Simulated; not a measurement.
# Co4Se8, PBE: a self-consistent calculation at fixed positions

Program: an electronic-structure code (development build), plane waves with its own PAW datasets. The cell is a known structure type with other elements put in, then strained and with its atoms displaced. It was generated, and needn't be a real material.

## Input

Lengths are in Å, energies in eV and positions fractional. Keys for the starting density, mixing and convergence are left out.

```yaml
crystal:
  lattice:
    - [5.618221, -0.064562, 0.079285]
    - [-0.064562, 5.744063, 0.101528]
    - [0.079285, 0.101528, 5.754641]
  atoms:
    - { symbol: Co, position: [0.019493, 0.968412, 0.028463] }
    - { symbol: Co, position: [0.473523, 0.007038, 0.477764] }
    - { symbol: Co, position: [0.530071, 0.484048, 0.003236] }
    - { symbol: Co, position: [0.995363, 0.51044, 0.515943] }
    - { symbol: Se, position: [0.404165, 0.404443, 0.375316] }
    - { symbol: Se, position: [0.116156, 0.621162, 0.914317] }
    - { symbol: Se, position: [0.893061, 0.114013, 0.608729] }
    - { symbol: Se, position: [0.594979, 0.890333, 0.073207] }
    - { symbol: Se, position: [0.590003, 0.601674, 0.638708] }
    - { symbol: Se, position: [0.87049, 0.394959, 0.100317] }
    - { symbol: Se, position: [0.104817, 0.905241, 0.407655] }
    - { symbol: Se, position: [0.41066, 0.131591, 0.891249] }
kpoints:
  mp_grid: { grid: [3, 3, 3], shift: [0.0, 0.0, 0.0] }
magnetization:
  spin_polarized: false
scf:
  occupations: { method: fermi_dirac }
  lower_state_search: "off"
hamiltonian:
  pseudopotentials: { kind: paw }
  xc: pbe
basis:
  ecutwfc: 420
```

## Result

- Free energy: -64254.4395 eV per cell, -5354.5366 eV per atom (its zero depends on the PAW datasets)
- Energy extrapolated to zero smearing: -64254.2679 eV per cell
- Valence electrons: 196
- k-points at the start of the run: 14
- Spin: not polarised

Electrons near each atom are the smooth valence density's integral over a sphere (radii in Å: Co 1.39, Se 1.40). The spheres may overlap, only waves up to 11 Å⁻¹ are summed, and the values aren't ionic charges.

| Atom | Electrons |
|---|---|
| Co 1 | 17.07 |
| Co 2 | 16.96 |
| Co 3 | 17.76 |
| Co 4 | 16.81 |
| Se 5 | 15.41 |
| Se 6 | 15.55 |
| Se 7 | 15.48 |
| Se 8 | 15.58 |
| Se 9 | 15.45 |
| Se 10 | 15.67 |
| Se 11 | 15.73 |
| Se 12 | 15.68 |

Long-wave Fourier components of the smooth valence density, as the integral over the cell of the density times exp(-iG·r), in electrons:

| h k l | d, Å | Re | Im |
|---|---|---|---|
| 0 0 1 | 5.750 | 5.24 | -0.12 |
| 0 1 0 | 5.740 | -1.76 | 0.60 |
| 1 0 0 | 5.615 | -4.32 | -0.10 |
| 0 1 1 | 4.137 | -4.19 | -0.50 |
| 1 0 1 | 4.076 | -7.64 | 4.05 |
| 1 -1 0 | 4.062 | -0.44 | -14.2 |
| 0 1 -1 | 3.992 | -2.17 | 6.44 |
| 1 1 0 | 3.968 | 7.27 | -0.61 |
| 1 0 -1 | 3.962 | -1.73 | 6.56 |
| 1 1 1 | 3.337 | 8.42 | 0.61 |
| 1 -1 -1 | 3.325 | 11.0 | -3.67 |
| 1 -1 1 | 3.310 | 3.72 | -5.79 |
| 1 1 -1 | 3.199 | 7.33 | 5.80 |
| 0 0 2 | 2.875 | 69.2 | -3.25 |

This state isn't known to be the ground state. Spin polarisation was switched off, and a magnetic state may lie much lower.
